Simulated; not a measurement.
# Ag2Ho2, PBE: a self-consistent calculation at fixed positions

Program: an electronic-structure code (development build), plane waves with its own PAW datasets. The cell matches entry 1509377 of the Crystallography Open Database, at 1.029 times its volume per atom.

## Input

Lengths are in Å, energies in eV and positions fractional. Keys for the starting density, mixing and convergence are left out.

```yaml
crystal:
  lattice:
    - [3.63438573, 3.63438573, 0.0]
    - [0.0, 3.63438573, 3.63438573]
    - [3.63438573, 0.0, 3.63438573]
  atoms:
    - { symbol: Ag, position: [0.0, 0.0, 0.0] }
    - { symbol: Ag, position: [0.5, 0.5, 0.5] }
    - { symbol: Ho, position: [0.25, 0.25, 0.25], spin: 4.0 }
    - { symbol: Ho, position: [0.75, 0.75, 0.75], spin: 4.0 }
kpoints:
  mp_grid: { grid: [4, 4, 4], shift: [0.0, 0.0, 0.0] }
magnetization:
  spin_polarized: true
scf:
  occupations: { method: fermi_dirac, width: 0.0104 }
hamiltonian:
  pseudopotentials: { kind: paw }
  xc: pbe
basis:
  ecutwfc: 420
```

## Result

- Free energy: -37821.1329 eV per cell, -9455.2832 eV per atom (its zero depends on the PAW datasets)
- Energy extrapolated to zero smearing: -37821.1310 eV per cell
- Valence electrons: 80
- k-points at the start of the run: 36 (the crystal's symmetry wasn't imposed)
- Spin: collinear
- Total spin moment of the cell: about 7.3 μB

Electrons near each atom are the smooth valence density's integral over a sphere (radii in Å: Ag 1.40, Ho 1.40). The spheres may overlap, only waves up to 11 Å⁻¹ are summed, and the values aren't ionic charges. The spin moments are the program's own, from other spheres that don't overlap.

| Atom | Electrons | Spin moment, μB |
|---|---|---|
| Ag 1 | 18.14 | 0.01 |
| Ag 2 | 18.14 | 0.01 |
| Ho 3 | 18.84 | 3.56 |
| Ho 4 | 18.84 | 3.56 |

Long-wave Fourier components of the smooth valence density, as its integral over the cell times exp(-iG·r), in electrons:

| h k l | d, Å | Re | Im |
|---|---|---|---|
| 0 1 1 | 3.634 | -1.75 | 0.00 |
| 1 0 1 | 3.634 | -1.75 | 0.00 |
| 1 1 0 | 3.634 | -1.75 | 0.00 |
| 0 1 -1 | 2.570 | 46.2 | 0.00 |
| 1 0 -1 | 2.570 | 46.2 | 0.00 |
| 1 1 2 | 2.570 | 46.2 | 0.00 |
| 1 2 1 | 2.570 | 46.2 | 0.00 |
| 1 -1 0 | 2.570 | 46.2 | 0.00 |
| 2 1 1 | 2.570 | 46.2 | 0.00 |
| 0 0 2 | 2.098 | -2.37 | 0.00 |
| 0 2 0 | 2.098 | -2.39 | 0.00 |
| 2 0 0 | 2.098 | -2.37 | 0.00 |
| 2 2 2 | 2.098 | -2.39 | 0.00 |
| 0 2 2 | 1.817 | 31.0 | 0.00 |

This state isn't known to be the ground state. An open f shell has many self-consistent states, and a run often ends in a higher one.
